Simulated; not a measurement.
# O8W2CuLi2, revPBE: a self-consistent calculation at fixed positions

Program: an electronic-structure code (development build), plane waves with its own PAW datasets. The cell is disordered. It was generated, and needn't be a real material.

## Input

Lengths are in Å, energies in eV and positions fractional. Keys for the starting density, mixing and convergence are left out.

```yaml
crystal:
  lattice:
    - [4.443464, 0.056135, 0.283297]
    - [-0.036739, 5.763883, 0.209891]
    - [1.115087, 0.042484, 6.040338]
  atoms:
    - { symbol: O, position: [0.648019, 0.831023, 0.920258] }
    - { symbol: O, position: [0.83037, 0.957811, 0.53107] }
    - { symbol: W, position: [0.401837, 0.172196, 0.09682] }
    - { symbol: W, position: [0.083404, 0.599209, 0.605089] }
    - { symbol: Cu, position: [0.096735, 0.624066, 0.098297] }
    - { symbol: O, position: [0.558537, 0.741891, 0.671227] }
    - { symbol: O, position: [0.507905, 0.935471, 0.407667] }
    - { symbol: Li, position: [0.996693, 0.102034, 0.822979] }
    - { symbol: Li, position: [0.586532, 0.289211, 0.605978] }
    - { symbol: O, position: [0.176039, 0.208536, 0.480812] }
    - { symbol: O, position: [0.60198, 0.638857, 0.348416] }
    - { symbol: O, position: [0.897487, 0.967692, 0.214306] }
    - { symbol: O, position: [0.667408, 0.535907, 0.994224] }
kpoints:
  mp_grid: { grid: [4, 3, 3], shift: [0.0, 0.5, 0.0] }
magnetization:
  spin_polarized: false
scf:
  occupations: { method: fermi_dirac }
  lower_state_search: "off"
hamiltonian:
  pseudopotentials: { kind: paw }
  xc: revpbe
basis:
  ecutwfc: 420
```

## Result

- Free energy: -32346.5353 eV per cell, -2488.1950 eV per atom (its zero depends on the PAW datasets)
- Energy extrapolated to zero smearing: -32346.3626 eV per cell
- Valence electrons: 101
- k-points at the start of the run: 19
- Spin: not polarised

Electrons near each atom are the smooth valence density's integral over a sphere (radii in Å: O 0.95, W 1.40, Cu 1.40, Li 1.40). The spheres may overlap, only waves up to 11 Å⁻¹ are summed, and the values aren't ionic charges.

| Atom | Electrons |
|---|---|
| O 1 | 5.41 |
| O 2 | 5.41 |
| W 3 | 11.78 |
| W 4 | 11.78 |
| Cu 5 | 18.14 |
| O 6 | 5.42 |
| O 7 | 5.38 |
| Li 8 | 2.94 |
| Li 9 | 2.77 |
| O 10 | 5.46 |
| O 11 | 5.36 |
| O 12 | 5.40 |
| O 13 | 5.41 |

Long-wave Fourier components of the smooth valence density, as its integral over the cell times exp(-iG·r), in electrons:

| h k l | d, Å | Re | Im |
|---|---|---|---|
| 0 0 1 | 5.952 | 4.13 | -10.7 |
| 0 1 0 | 5.763 | -4.29 | 19.9 |
| 1 0 0 | 4.319 | 3.75 | -2.24 |
| 0 1 1 | 4.227 | -9.35 | -1.03 |
| 0 1 -1 | 4.059 | -6.90 | 4.16 |
| 1 0 1 | 3.988 | -5.33 | -4.05 |
| 1 -1 0 | 3.458 | -1.74 | 2.25 |
| 1 1 0 | 3.453 | -18.7 | 15.6 |
| 1 1 1 | 3.319 | 6.66 | 10.7 |
| 1 -1 1 | 3.240 | -13.5 | -11.9 |
| 1 0 -1 | 3.150 | 6.90 | -1.03 |
| 0 0 2 | 2.976 | 17.2 | -21.7 |
| 0 2 0 | 2.881 | 1.11 | -25.6 |
| 1 -1 -1 | 2.791 | 0.58 | -13.8 |

This state isn't known to be the ground state.
